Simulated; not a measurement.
# SiYCo2O5, PBE: a self-consistent calculation at fixed positions

Program: an electronic-structure code (development build), plane waves with its own PAW datasets. The cell is a known structure type with other elements put in, then strained and with its atoms displaced. It was generated, and needn't be a real material.

## Input

Lengths are in Å, energies in eV and positions fractional. Keys for the starting density, mixing and convergence are left out.

```yaml
crystal:
  lattice:
    - [3.583368, -0.000596, 0.000122]
    - [-0.000596, 3.583965, 1.8e-05]
    - [0.000235, 3.4e-05, 6.90635]
  atoms:
    - { symbol: Si, position: [0.935573, 0.011033, 0.000945] }
    - { symbol: "Y", position: [0.949231, 0.966546, 0.517191] }
    - { symbol: Co, position: [0.487972, 0.531637, 0.283371] }
    - { symbol: Co, position: [0.449046, 0.540491, 0.764916] }
    - { symbol: O, position: [0.502895, 0.417742, 0.996748] }
    - { symbol: O, position: [0.98036, 0.514284, 0.305601] }
    - { symbol: O, position: [0.540705, 0.012821, 0.314553] }
    - { symbol: O, position: [0.964681, 0.467914, 0.668749] }
    - { symbol: O, position: [0.462552, 0.003948, 0.69468] }
kpoints:
  mp_grid: { grid: [5, 5, 3], shift: [0.5, 0.5, 0.5] }
magnetization:
  spin_polarized: false
scf:
  occupations: { method: fermi_dirac }
  lower_state_search: "off"
hamiltonian:
  pseudopotentials: { kind: paw }
  xc: pbe
basis:
  ecutwfc: 420
```

## Result

- Free energy: -17570.5155 eV per cell, -1952.2795 eV per atom (its zero depends on the PAW datasets)
- Energy extrapolated to zero smearing: -17570.4122 eV per cell
- Valence electrons: 79
- k-points at the start of the run: 38
- Spin: not polarised

Electrons near each atom are the smooth valence density's integral over a sphere (radii in Å: Si 1.40, Y 1.40, Co 1.39, O 0.95). The spheres may overlap, only waves up to 11 Å⁻¹ are summed, and the values aren't ionic charges.

| Atom | Electrons |
|---|---|
| Si 1 | 2.71 |
| Y 2 | 9.77 |
| Co 3 | 18.39 |
| Co 4 | 18.57 |
| O 5 | 5.73 |
| O 6 | 5.81 |
| O 7 | 5.86 |
| O 8 | 5.83 |
| O 9 | 5.86 |

Long-wave Fourier components of the smooth valence density, as its integral over the cell times exp(-iG·r), in electrons:

| h k l | d, Å | Re | Im |
|---|---|---|---|
| 0 0 1 | 6.906 | -11.3 | 1.10 |
| 0 1 0 | 3.584 | -22.7 | 3.93 |
| 1 0 0 | 3.583 | -23.6 | -0.85 |
| 0 0 2 | 3.453 | -26.3 | 6.17 |
| 0 1 1 | 3.181 | -6.48 | -2.24 |
| 0 1 -1 | 3.181 | -6.74 | -4.14 |
| 1 0 1 | 3.181 | -3.31 | -1.89 |
| 1 0 -1 | 3.181 | -12.6 | -2.71 |
| 1 -1 0 | 2.534 | 13.1 | 6.67 |
| 1 1 0 | 2.534 | 15.1 | 2.29 |
| 0 1 2 | 2.487 | 19.2 | -11.9 |
| 0 1 -2 | 2.487 | 23.1 | 1.03 |
| 1 0 2 | 2.487 | 22.2 | -3.67 |
| 1 0 -2 | 2.486 | 21.3 | 13.6 |

This state isn't known to be the ground state.
